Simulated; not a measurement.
# Tb3In3Rh3, PBE: a self-consistent calculation at fixed positions

Program: an electronic-structure code (development build), plane waves with its own PAW datasets. The cell is strained, with displaced atoms. It was generated, and needn't be a real material.

## Input

Lengths are in Å, energies in eV and positions fractional. Keys for the starting density, mixing and convergence are left out.

```yaml
crystal:
  lattice:
    - [3.728117, 6.277598, -0.083229]
    - [-3.748876, 6.289583, -0.017832]
    - [-0.034132, -0.030453, 3.776572]
  atoms:
    - { symbol: Tb, position: [0.619669, 0.423142, 0.532664] }
    - { symbol: Tb, position: [0.444365, 0.956615, 0.558723] }
    - { symbol: Tb, position: [0.014738, 0.583915, 0.484585] }
    - { symbol: In, position: [0.235312, 0.749637, 0.02448] }
    - { symbol: In, position: [0.784667, 0.993719, 0.056149] }
    - { symbol: In, position: [0.006569, 0.270394, 0.041455] }
    - { symbol: Rh, position: [0.980517, 0.045453, 0.450154] }
    - { symbol: Rh, position: [0.346456, 0.353956, 0.065189] }
    - { symbol: Rh, position: [0.649862, 0.697148, 0.044709] }
kpoints:
  mp_grid: { grid: [3, 3, 5], shift: [0.5, 0.0, 0.5] }
magnetization:
  spin_polarized: false
scf:
  occupations: { method: fermi_dirac }
  lower_state_search: "off"
hamiltonian:
  pseudopotentials: { kind: paw }
  xc: pbe
basis:
  ecutwfc: 420
```

## Result

- Free energy: -65820.9763 eV per cell, -7313.4418 eV per atom (its zero depends on the PAW datasets)
- Energy extrapolated to zero smearing: -65819.7957 eV per cell
- Valence electrons: 147
- k-points at the start of the run: 23
- Spin: not polarised

Electrons near each atom are the smooth valence density's integral over a sphere (radii in Å: Tb 1.40, In 1.40, Rh 1.40). The spheres may overlap, only waves up to 11 Å⁻¹ are summed, and the values aren't ionic charges.

| Atom | Electrons |
|---|---|
| Tb 1 | 17.05 |
| Tb 2 | 17.09 |
| Tb 3 | 17.05 |
| In 4 | 11.75 |
| In 5 | 12.00 |
| In 6 | 11.87 |
| Rh 7 | 16.84 |
| Rh 8 | 16.29 |
| Rh 9 | 16.52 |

Long-wave Fourier components of the smooth valence density, as the integral over the cell of the density times exp(-iG·r), in electrons:

| h k l | d, Å | Re | Im |
|---|---|---|---|
| 0 1 0 | 6.435 | -2.94 | 3.69 |
| 1 0 0 | 6.415 | 1.02 | 5.10 |
| 1 1 0 | 6.283 | 1.93 | -3.85 |
| 0 0 1 | 3.776 | -1.70 | -13.0 |
| 1 -1 0 | 3.738 | 7.44 | 6.69 |
| 1 2 0 | 3.660 | 10.9 | -18.3 |
| 2 1 0 | 3.649 | 18.8 | 13.3 |
| 1 0 -1 | 3.288 | -6.13 | 4.00 |
| 0 1 1 | 3.267 | -5.49 | 3.02 |
| 1 1 -1 | 3.260 | -10.6 | 8.00 |
| 0 1 -1 | 3.247 | -1.92 | 1.12 |
| 1 0 1 | 3.221 | -5.34 | -14.2 |
| 0 2 0 | 3.217 | 13.4 | 6.26 |
| 1 1 1 | 3.213 | 1.26 | 4.10 |

This state isn't known to be the ground state. Spin polarisation was switched off, and a magnetic state may lie much lower.
